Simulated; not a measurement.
# Mn2Ni4O8, r2SCAN: a self-consistent calculation at fixed positions

Program: an electronic-structure code (development build), plane waves with its own PAW datasets. The cell is a known structure type with other elements put in, at an estimated volume. It was generated, and needn't be a real material.

## Input

Lengths are in Å, energies in eV and positions fractional. Keys for the starting density, mixing and convergence are left out.

```yaml
crystal:
  lattice:
    - [0.0, 4.10565741, 4.10565741]
    - [4.10565741, 0.0, 4.10565741]
    - [4.10565741, 4.10565741, 0.0]
  atoms:
    - { symbol: Mn, position: [0.125, 0.125, 0.125] }
    - { symbol: Mn, position: [0.875, 0.875, 0.875] }
    - { symbol: Ni, position: [0.5, 0.5, 0.5] }
    - { symbol: Ni, position: [0.0, 0.5, 0.5] }
    - { symbol: Ni, position: [0.5, 0.5, 0.0] }
    - { symbol: Ni, position: [0.5, 0.0, 0.5] }
    - { symbol: O, position: [0.2613, 0.2613, 0.2613] }
    - { symbol: O, position: [0.2839, 0.7387, 0.7387] }
    - { symbol: O, position: [0.2613, 0.2613, 0.7161] }
    - { symbol: O, position: [0.7387, 0.2839, 0.7387] }
    - { symbol: O, position: [0.7161, 0.2613, 0.2613] }
    - { symbol: O, position: [0.7387, 0.7387, 0.7387] }
    - { symbol: O, position: [0.2613, 0.7161, 0.2613] }
    - { symbol: O, position: [0.7387, 0.7387, 0.2839] }
kpoints:
  mp_grid: { grid: [4, 4, 4], shift: [0.0, 0.0, 0.0] }
magnetization:
  spin_polarized: false
scf:
  occupations: { method: fermi_dirac }
  lower_state_search: "off"
hamiltonian:
  pseudopotentials: { kind: paw }
  xc: r2scan
basis:
  ecutwfc: 500
```

## Result

- Free energy: -35730.9975 eV per cell, -2552.2141 eV per atom (its zero depends on the PAW datasets)
- Energy extrapolated to zero smearing: -35730.8050 eV per cell
- Valence electrons: 150
- k-points at the start of the run: 8
- Spin: not polarised

Electrons near each atom are the smooth valence density's integral over a sphere (radii in Å: Mn 1.40, Ni 1.38, O 0.95). The spheres may overlap, only waves up to 11 Å⁻¹ are summed, and the values aren't ionic charges.

| Atom | Electrons |
|---|---|
| Mn 1 | 14.93 |
| Mn 2 | 14.93 |
| Ni 3 | 18.35 |
| Ni 4 | 18.35 |
| Ni 5 | 18.35 |
| Ni 6 | 18.35 |
| O 7 | 5.69 |
| O 8 | 5.69 |
| O 9 | 5.69 |
| O 10 | 5.69 |
| O 11 | 5.69 |
| O 12 | 5.69 |
| O 13 | 5.69 |
| O 14 | 5.69 |

Long-wave Fourier components of the smooth valence density, as its integral over the cell times exp(-iG·r), in electrons:

| h k l | d, Å | Re | Im |
|---|---|---|---|
| 0 0 1 | 4.741 | -18.3 | 0.00 |
| 0 1 0 | 4.741 | -18.3 | 0.00 |
| 1 0 0 | 4.741 | -18.3 | 0.00 |
| 1 1 1 | 4.741 | 18.3 | 0.00 |
| 0 1 -1 | 2.903 | 20.8 | 0.00 |
| 1 0 -1 | 2.903 | 20.8 | 0.00 |
| 1 1 2 | 2.903 | -20.8 | 0.00 |
| 1 -1 0 | 2.903 | 20.8 | 0.00 |
| 1 2 1 | 2.903 | -20.8 | 0.00 |
| 2 1 1 | 2.903 | -20.8 | 0.00 |
| 0 1 2 | 2.476 | -36.2 | 0.00 |
| 0 2 1 | 2.476 | -36.2 | 0.00 |
| 1 0 2 | 2.476 | -36.2 | 0.00 |
| 1 1 -1 | 2.476 | 36.2 | 0.00 |

This state isn't known to be the ground state.
